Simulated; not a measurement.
# NbCoN2, a composed functional: a self-consistent calculation at fixed positions

Program: an electronic-structure code (development build), plane waves with its own PAW datasets. The cell is a known structure type with other elements put in, then strained and with its atoms displaced. It was generated, and needn't be a real material.

## Input

Lengths are in Å, energies in eV and positions fractional. Keys for the starting density, mixing and convergence are left out.

```yaml
crystal:
  lattice:
    - [3.054484, 0.01411, -0.033881]
    - [-1.515022, 2.695526, -0.008632]
    - [-0.070945, -1.856449, 5.661101]
  atoms:
    - { symbol: Nb, position: [0.475313, 0.977211, 0.512575], spin: 1.0 }
    - { symbol: Co, position: [0.014398, 0.005082, 0.993756], spin: 3.0 }
    - { symbol: "N", position: [0.107151, 0.175086, 0.339556], spin: 0.0 }
    - { symbol: "N", position: [0.886839, 0.764761, 0.653447], spin: 0.0 }
kpoints:
  mp_grid: { grid: [7, 7, 3], shift: [0, 0, 0] }
magnetization:
  spin_polarized: true
scf:
  occupations: { method: fermi_dirac }
hamiltonian:
  pseudopotentials: { kind: paw }
  xc: { preset: r2scan0, exx: 0.172 }
basis:
  ecutwfc: 500
```

## Result

- Free energy: -10463.2303 eV per cell, -2615.8076 eV per atom (its zero depends on the PAW datasets)
- Energy extrapolated to zero smearing: -10463.2302 eV per cell
- Valence electrons: 40
- k-points at the start of the run: 74
- Spin: collinear
- Total spin moment of the cell: about 2.0 μB

Electrons near each atom are the smooth valence density's integral over a sphere (radii in Å: Nb 1.40, Co 1.39, N 1.02). The spheres may overlap, only waves up to 11 Å⁻¹ are summed, and the values aren't ionic charges. The spin moments are the program's own, from other spheres that don't overlap.

| Atom | Electrons | Spin moment, μB |
|---|---|---|
| Nb 1 | 12.47 | -0.06 |
| Co 2 | 16.52 | 2.07 |
| N 3 | 5.22 | 0.03 |
| N 4 | 5.39 | 0.01 |

Long-wave Fourier components of the smooth valence density, as its integral over the cell times exp(-iG·r), in electrons:

| h k l | d, Å | Re | Im |
|---|---|---|---|
| 0 0 1 | 5.642 | -0.08 | 1.29 |
| 0 0 2 | 2.821 | 15.7 | -0.13 |
| 0 1 -1 | 2.676 | 10.1 | -1.47 |
| 1 0 0 | 2.625 | 10.8 | -1.82 |
| 1 -1 0 | 2.621 | 11.0 | -1.68 |
| 1 0 -1 | 2.567 | 17.3 | -0.18 |
| 0 1 0 | 2.560 | 18.5 | 0.73 |
| 1 -1 1 | 2.521 | 16.7 | -0.58 |
| 0 1 -2 | 2.297 | 9.89 | -0.56 |
| 1 -1 -1 | 2.255 | 10.4 | 0.30 |
| 1 0 1 | 2.229 | 10.1 | -0.35 |
| 1 0 -2 | 2.126 | 1.73 | -2.85 |
| 0 1 1 | 2.093 | 1.51 | -1.13 |
| 1 -1 2 | 2.076 | 2.14 | 1.26 |

This state isn't known to be the ground state. A hybrid can settle in a wrong state on a partly filled d or f shell, so these values are doubtful.
